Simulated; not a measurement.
# AgSi2, PBE: a self-consistent calculation at fixed positions

Program: an electronic-structure code (development build), plane waves with its own PAW datasets. The cell is a known structure type with other elements put in, then strained and with its atoms displaced. It was generated, and needn't be a real material.

## Input

Lengths are in Å, energies in eV and positions fractional. Keys for the starting density, mixing and convergence are left out.

```yaml
crystal:
  lattice:
    - [2.86075, 0.000191, -0.000158]
    - [0.000191, 2.860253, 0.000596]
    - [-0.000299, 0.001125, 5.403416]
  atoms:
    - { symbol: Ag, position: [0.989874, 0.00011, 0.018203] }
    - { symbol: Si, position: [0.488817, 0.439807, 0.251357] }
    - { symbol: Si, position: [0.446477, 0.491713, 0.653221] }
kpoints:
  mp_grid: { grid: [6, 6, 4], shift: [0.5, 0.5, 0.0] }
magnetization:
  spin_polarized: false
scf:
  occupations: { method: fermi_dirac }
  lower_state_search: "off"
hamiltonian:
  pseudopotentials: { kind: paw }
  xc: pbe
basis:
  ecutwfc: 420
```

## Result

- Free energy: -8859.3999 eV per cell, -2953.1333 eV per atom (its zero depends on the PAW datasets)
- Energy extrapolated to zero smearing: -8859.3851 eV per cell
- Valence electrons: 27
- k-points at the start of the run: 72
- Spin: not polarised

Electrons near each atom are the smooth valence density's integral over a sphere (radii in Å: Ag 1.40, Si 1.40). The spheres may overlap, only waves up to 11 Å⁻¹ are summed, and the values aren't ionic charges.

| Atom | Electrons |
|---|---|
| Ag 1 | 18.68 |
| Si 2 | 4.03 |
| Si 3 | 3.40 |

Long-wave Fourier components of the smooth valence density, as its integral over the cell times exp(-iG·r), in electrons:

| h k l | d, Å | Re | Im |
|---|---|---|---|
| 0 0 1 | 5.403 | 14.8 | -2.37 |
| 1 0 0 | 2.861 | 10.3 | 0.40 |
| 0 1 0 | 2.860 | 10.3 | -0.43 |
| 0 0 2 | 2.702 | 10.3 | -3.35 |
| 1 0 -1 | 2.528 | 10.9 | 1.91 |
| 0 1 1 | 2.528 | 11.0 | -1.19 |
| 1 0 1 | 2.528 | 11.3 | -0.32 |
| 0 1 -1 | 2.527 | 11.4 | 1.17 |
| 1 1 0 | 2.023 | 8.55 | 0.58 |
| 1 -1 0 | 2.022 | 8.55 | 0.54 |
| 0 1 2 | 1.964 | 7.82 | -1.96 |
| 1 0 -2 | 1.964 | 7.68 | 2.41 |
| 1 0 2 | 1.964 | 7.97 | -1.42 |
| 0 1 -2 | 1.964 | 7.85 | 1.89 |

This state isn't known to be the ground state.
